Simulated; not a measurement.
# H2Bi4S8, a composed functional: a self-consistent calculation at fixed positions

Program: an electronic-structure code (development build), plane waves with its own PAW datasets. The cell is a known structure type with other elements put in, then strained and with its atoms displaced. It was generated, and needn't be a real material.

## Input

Lengths are in Å, energies in eV and positions fractional. Keys for the starting density, mixing and convergence are left out.

```yaml
crystal:
  lattice:
    - [0.019369, 3.984134, -0.074919]
    - [6.768221, -1.958266, 0.058265]
    - [-0.465564, 2.217243, -11.961791]
  atoms:
    - { symbol: H, position: [0.996954, 0.991113, 0.001312] }
    - { symbol: H, position: [0.987126, 0.503405, 0.503244] }
    - { symbol: Bi, position: [0.216339, 0.088789, 0.631061] }
    - { symbol: Bi, position: [0.760583, 0.918091, 0.367316] }
    - { symbol: Bi, position: [0.340036, 0.565582, 0.860623] }
    - { symbol: Bi, position: [0.654324, 0.435996, 0.137775] }
    - { symbol: S, position: [0.699782, 0.311782, 0.932422] }
    - { symbol: S, position: [0.313876, 0.689055, 0.069435] }
    - { symbol: S, position: [0.999221, 0.83425, 0.826516] }
    - { symbol: S, position: [0.001791, 0.169032, 0.167562] }
    - { symbol: S, position: [0.617221, 0.812611, 0.575152] }
    - { symbol: S, position: [0.391855, 0.182274, 0.4326] }
    - { symbol: S, position: [0.8635, 0.368525, 0.675356] }
    - { symbol: S, position: [0.173268, 0.641707, 0.320972] }
kpoints:
  mp_grid: { grid: [5, 3, 2], shift: [0.5, 0.0, 0.0] }
magnetization:
  spin_polarized: false
scf:
  occupations: { method: cold, width: 0.0559 }
  lower_state_search: "off"
hamiltonian:
  pseudopotentials: { kind: paw }
  xc: { exchange: r2scan, correlation: pbesol }
basis:
  ecutwfc: 500
```

## Result

- Free energy: -57001.9636 eV per cell, -4071.5688 eV per atom (its zero depends on the PAW datasets)
- Energy extrapolated to zero smearing: -57001.9633 eV per cell
- Valence electrons: 110
- k-points at the start of the run: 16
- Spin: not polarised

Electrons near each atom are the smooth valence density's integral over a sphere (radii in Å: H 0.66, Bi 1.40, S 1.32). The spheres may overlap, only waves up to 11 Å⁻¹ are summed, and the values aren't ionic charges.

| Atom | Electrons |
|---|---|
| H 1 | 0.37 |
| H 2 | 0.38 |
| Bi 3 | 12.67 |
| Bi 4 | 12.64 |
| Bi 5 | 12.63 |
| Bi 6 | 12.66 |
| S 7 | 5.32 |
| S 8 | 5.30 |
| S 9 | 5.18 |
| S 10 | 5.19 |
| S 11 | 5.27 |
| S 12 | 5.36 |
| S 13 | 5.16 |
| S 14 | 5.17 |

Long-wave Fourier components of the smooth valence density, as its integral over the cell times exp(-iG·r), in electrons:

| h k l | d, Å | Re | Im |
|---|---|---|---|
| 0 0 1 | 11.916 | -0.36 | 0.24 |
| 0 1 0 | 6.771 | -2.92 | -0.03 |
| 0 1 -1 | 6.000 | -29.6 | 0.60 |
| 0 0 2 | 5.958 | -3.18 | -0.81 |
| 0 1 1 | 5.781 | -27.5 | -0.09 |
| 0 1 -2 | 4.572 | 21.5 | -1.42 |
| 0 1 2 | 4.380 | -15.4 | -0.35 |
| 0 0 3 | 3.972 | -1.15 | -0.07 |
| 1 0 1 | 3.798 | 11.7 | 1.92 |
| 1 -1 1 | 3.789 | -4.65 | 0.35 |
| 1 0 0 | 3.769 | -3.42 | -0.18 |
| 1 -1 0 | 3.733 | 8.52 | 1.81 |
| 1 -1 2 | 3.501 | -20.3 | -2.86 |
| 0 1 -3 | 3.493 | 17.6 | 0.30 |

This state isn't known to be the ground state.
